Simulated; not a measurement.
# Te2Ag2K2, RPBE with spin-orbit coupling: a self-consistent calculation at fixed positions

Program: an electronic-structure code (development build), plane waves with its own PAW datasets. The cell is a known structure type with other elements put in, then strained and with its atoms displaced. It was generated, and needn't be a real material.

## Input

Lengths are in Å, energies in eV and positions fractional. Keys for the starting density, mixing and convergence are left out.

```yaml
crystal:
  lattice:
    - [4.857889, 0.038046, 0.11374]
    - [0.038046, 4.830552, 0.06152]
    - [0.181387, 0.09811, 7.593361]
  atoms:
    - { symbol: Te, position: [0.239233, 0.246546, 0.20623] }
    - { symbol: Te, position: [0.736013, 0.728989, 0.787424] }
    - { symbol: Ag, position: [0.745947, 0.260374, 0.994602] }
    - { symbol: Ag, position: [0.268085, 0.744909, 0.003685] }
    - { symbol: K, position: [0.243857, 0.245149, 0.676271] }
    - { symbol: K, position: [0.757939, 0.756554, 0.327408] }
kpoints:
  mp_grid: { grid: [4, 4, 3], shift: [0.0, 0.0, 0.5] }
magnetization:
  noncollinear: true
  spin_orbit: true
scf:
  occupations: { method: gaussian, width: 0.2016 }
hamiltonian:
  pseudopotentials: { kind: paw_fr }
  xc: rpbe
basis:
  ecutwfc: 420
```

## Result

- Free energy: -32272.4195 eV per cell, -5378.7366 eV per atom (its zero depends on the PAW datasets)
- Energy extrapolated to zero smearing: -32272.4195 eV per cell
- Valence electrons: 88
- k-points at the start of the run: 26
- Spin: spinor wavefunctions, with every site's spin moment under 0.01 μB

Electrons near each atom are the smooth valence density's integral over a sphere (radii in Å: Te 1.40, Ag 1.40, K 1.40). The spheres may overlap, only waves up to 11 Å⁻¹ are summed, and the values aren't ionic charges.

| Atom | Electrons |
|---|---|
| Te 1 | 14.19 |
| Te 2 | 14.21 |
| Ag 3 | 18.03 |
| Ag 4 | 18.04 |
| K 5 | 7.86 |
| K 6 | 7.86 |

Long-wave Fourier components of the smooth valence density, as the integral over the cell of the density times exp(-iG·r), in electrons:

| h k l | d, Å | Re | Im |
|---|---|---|---|
| 0 0 1 | 7.585 | 35.5 | 0.43 |
| 1 0 0 | 4.853 | -1.86 | 0.08 |
| 0 1 0 | 4.829 | -2.47 | -0.08 |
| 1 0 1 | 4.178 | -15.0 | -2.34 |
| 0 1 1 | 4.121 | -12.7 | -2.43 |
| 0 1 -1 | 4.028 | 8.65 | 1.26 |
| 1 0 -1 | 4.004 | 9.93 | 1.30 |
| 0 0 2 | 3.793 | 2.23 | -0.31 |
| 1 1 0 | 3.449 | -4.49 | -4.83 |
| 1 -1 0 | 3.398 | 4.81 | 0.77 |
| 1 1 1 | 3.202 | 28.4 | -2.22 |
| 1 -1 1 | 3.119 | -24.9 | 0.74 |
| 1 -1 -1 | 3.084 | -26.4 | 0.71 |
| 1 1 -1 | 3.080 | 23.8 | -2.51 |

This state isn't known to be the ground state.
